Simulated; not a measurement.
# S4H23Ga4, r2SCAN: a self-consistent calculation at fixed positions

Program: an electronic-structure code (development build), plane waves with its own PAW datasets. The cell is a crystal's, with a point defect. It was generated, and needn't be a real material.

## Input

Lengths are in Å, energies in eV and positions fractional. Keys for the starting density, mixing and convergence are left out.

```yaml
crystal:
  lattice:
    - [6.018796, 0.094592, 0.010323]
    - [0.17137, 10.790249, 0.083372]
    - [0.009541, 0.042531, 5.558379]
  atoms:
    - { symbol: S, position: [0.005768, 0.117504, 0.316846] }
    - { symbol: S, position: [0.002898, 0.615374, 0.315382] }
    - { symbol: S, position: [0.504698, 0.382526, 0.812924] }
    - { symbol: S, position: [0.504493, 0.884181, 0.811311] }
    - { symbol: H, position: [0.996323, 0.229386, 0.346537] }
    - { symbol: H, position: [0.99485, 0.724554, 0.347208] }
    - { symbol: H, position: [0.495306, 0.275371, 0.836225] }
    - { symbol: H, position: [0.505335, 0.772766, 0.8349] }
    - { symbol: H, position: [0.147277, 0.067665, 0.394835] }
    - { symbol: H, position: [0.138546, 0.576867, 0.402274] }
    - { symbol: H, position: [0.364603, 0.420343, 0.892828] }
    - { symbol: H, position: [0.358074, 0.926226, 0.903595] }
    - { symbol: H, position: [0.86104, 0.076983, 0.391164] }
    - { symbol: H, position: [0.859016, 0.572653, 0.402656] }
    - { symbol: H, position: [0.645511, 0.423077, 0.895663] }
    - { symbol: H, position: [0.637088, 0.92849, 0.898231] }
    - { symbol: Ga, position: [0.001197, 0.09573, 0.997704] }
    - { symbol: Ga, position: [0.99015, 0.5904, 0.004216] }
    - { symbol: Ga, position: [0.490546, 0.409148, 0.500865] }
    - { symbol: Ga, position: [0.501781, 0.906458, 0.496469] }
    - { symbol: H, position: [0.002141, 0.48587, 0.946787] }
    - { symbol: H, position: [0.999823, 0.977486, 0.938287] }
    - { symbol: H, position: [0.505607, 0.021584, 0.438322] }
    - { symbol: H, position: [0.495908, 0.523178, 0.438762] }
    - { symbol: H, position: [0.184903, 0.133099, 0.900547] }
    - { symbol: H, position: [0.178694, 0.631564, 0.901404] }
    - { symbol: H, position: [0.319707, 0.371464, 0.398895] }
    - { symbol: H, position: [0.311432, 0.86486, 0.397104] }
    - { symbol: H, position: [0.811883, 0.634106, 0.894942] }
    - { symbol: H, position: [0.690333, 0.370584, 0.396958] }
    - { symbol: H, position: [0.682234, 0.865514, 0.402719] }
kpoints:
  mp_grid: { grid: [3, 2, 3], shift: [0.0, 0.0, 0.0] }
magnetization:
  spin_polarized: false
scf:
  occupations: { method: fermi_dirac }
  lower_state_search: "off"
hamiltonian:
  pseudopotentials: { kind: paw }
  xc: r2scan
basis:
  ecutwfc: 500
```

## Result

- Free energy: -19093.8586 eV per cell, -615.9309 eV per atom (its zero depends on the PAW datasets)
- Energy extrapolated to zero smearing: -19093.7030 eV per cell
- Valence electrons: 99
- k-points at the start of the run: 10
- Spin: not polarised

Electrons near each atom are the smooth valence density's integral over a sphere (radii in Å: S 1.32, H 0.66, Ga 1.40). The spheres may overlap, only waves up to 11 Å⁻¹ are summed, and the values aren't ionic charges.

| Atom | Electrons |
|---|---|
| S 1 | 7.16 |
| S 2 | 7.33 |
| S 3 | 7.35 |
| S 4 | 7.24 |
| H 5 | 0.89 |
| H 6 | 0.95 |
| H 7 | 0.98 |
| H 8 | 0.92 |
| H 9 | 1.11 |
| H 10 | 1.19 |
| H 11 | 1.18 |
| H 12 | 1.06 |
| H 13 | 1.12 |
| H 14 | 1.07 |
| H 15 | 1.09 |
| H 16 | 1.11 |
| Ga 17 | 13.78 |
| Ga 18 | 14.43 |
| Ga 19 | 14.35 |
| Ga 20 | 14.32 |
| H 21 | 0.99 |
| H 22 | 0.83 |
| H 23 | 0.88 |
| H 24 | 0.88 |
| H 25 | 0.84 |
| H 26 | 0.80 |
| H 27 | 0.88 |
| H 28 | 0.79 |
| H 29 | 0.84 |
| H 30 | 0.78 |
| H 31 | 0.87 |

Long-wave Fourier components of the smooth valence density, as its integral over the cell times exp(-iG·r), in electrons:

| h k l | d, Å | Re | Im |
|---|---|---|---|
| 0 1 0 | 10.785 | -1.00 | 0.45 |
| 1 0 0 | 6.016 | -0.23 | -0.56 |
| 0 0 1 | 5.558 | -0.82 | -0.69 |
| 0 2 0 | 5.393 | 23.6 | 0.55 |
| 1 1 0 | 5.326 | -1.80 | -0.90 |
| 1 -1 0 | 5.185 | 0.97 | -0.36 |
| 0 1 1 | 4.971 | -0.29 | -0.29 |
| 0 1 -1 | 4.910 | -0.42 | -0.01 |
| 1 0 1 | 4.089 | 36.8 | -15.1 |
| 1 2 0 | 4.080 | -0.29 | -58.4 |
| 1 0 -1 | 4.076 | 36.7 | 16.5 |
| 1 -2 0 | 3.954 | -0.05 | 57.4 |
| 0 2 1 | 3.900 | -13.3 | -32.7 |
| 1 1 1 | 3.865 | -0.71 | -1.30 |

This state isn't known to be the ground state.
